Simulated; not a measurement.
# EuIn3, a composed functional +U: a self-consistent calculation at fixed positions

Program: an electronic-structure code (development build), plane waves with its own PAW datasets. The cell is a known structure type with other elements put in, at an estimated volume. It was generated, and needn't be a real material.

## Input

Lengths are in Å, energies in eV and positions fractional. Keys for the starting density, mixing and convergence are left out.

```yaml
crystal:
  lattice:
    - [4.672596, 0.0, 0.0]
    - [0.0, 4.672596, 0.0]
    - [0.0, 0.0, 4.672596]
  atoms:
    - { symbol: Eu, position: [0.0, 0.0, 0.0] }
    - { symbol: In, position: [0.0, 0.5, 0.5] }
    - { symbol: In, position: [0.5, 0.0, 0.5] }
    - { symbol: In, position: [0.5, 0.5, 0.0] }
kpoints:
  mp_grid: { grid: [4, 4, 4], shift: [0.5, 0.5, 0.5] }
magnetization:
  spin_polarized: false
scf:
  occupations: { method: fermi_dirac }
hamiltonian:
  pseudopotentials: { kind: paw }
  xc:
    exchange: { pbe: { weight: 1.0, kappa: 0.72, mu: 0.2666 } }
    correlation: { pbe: { weight: 1.0, beta: 0.043 } }
  hubbard: { projectors: atomic, sites: [{ species: Eu, l: f, u_eff: 2.99 }] }
basis:
  ecutwfc: 420
```

## Result

- Free energy: -25756.8849 eV per cell, -6439.2212 eV per atom (its zero depends on the PAW datasets)
- Energy extrapolated to zero smearing: -25756.8107 eV per cell
- Valence electrons: 56
- k-points at the start of the run: 32 (the crystal's symmetry wasn't imposed)
- Spin: not polarised

Electrons near each atom are the smooth valence density's integral over a sphere (radii in Å: Eu 1.40, In 1.40). The spheres may overlap, only waves up to 11 Å⁻¹ are summed, and the values aren't ionic charges.

| Atom | Electrons |
|---|---|
| Eu 1 | 14.78 |
| In 2 | 11.48 |
| In 3 | 11.48 |
| In 4 | 11.48 |

Eigenvalues of the Hubbard occupation matrices (for one spin):

- Eu 1 4f: 0.01 0.01 0.01 0.23 0.99 0.99 1.00

Long-wave Fourier components of the smooth valence density, as its integral over the cell times exp(-iG·r), in electrons:

| h k l | d, Å | Re | Im |
|---|---|---|---|
| 0 0 1 | 4.673 | 2.87 | 0.00 |
| 0 1 0 | 4.673 | 2.87 | 0.00 |
| 1 0 0 | 4.673 | 2.87 | 0.00 |
| 0 1 1 | 3.304 | 2.13 | 0.00 |
| 0 1 -1 | 3.304 | 2.14 | 0.00 |
| 1 0 1 | 3.304 | 2.13 | 0.00 |
| 1 0 -1 | 3.304 | 2.14 | 0.00 |
| 1 1 0 | 3.304 | 2.14 | 0.00 |
| 1 -1 0 | 3.304 | 2.13 | 0.00 |
| 1 1 1 | 2.698 | 29.1 | 0.00 |
| 1 1 -1 | 2.698 | 29.1 | 0.00 |
| 1 -1 1 | 2.698 | 29.1 | 0.00 |
| 1 -1 -1 | 2.698 | 29.1 | 0.00 |
| 0 0 2 | 2.336 | 24.8 | 0.00 |

This state isn't known to be the ground state.
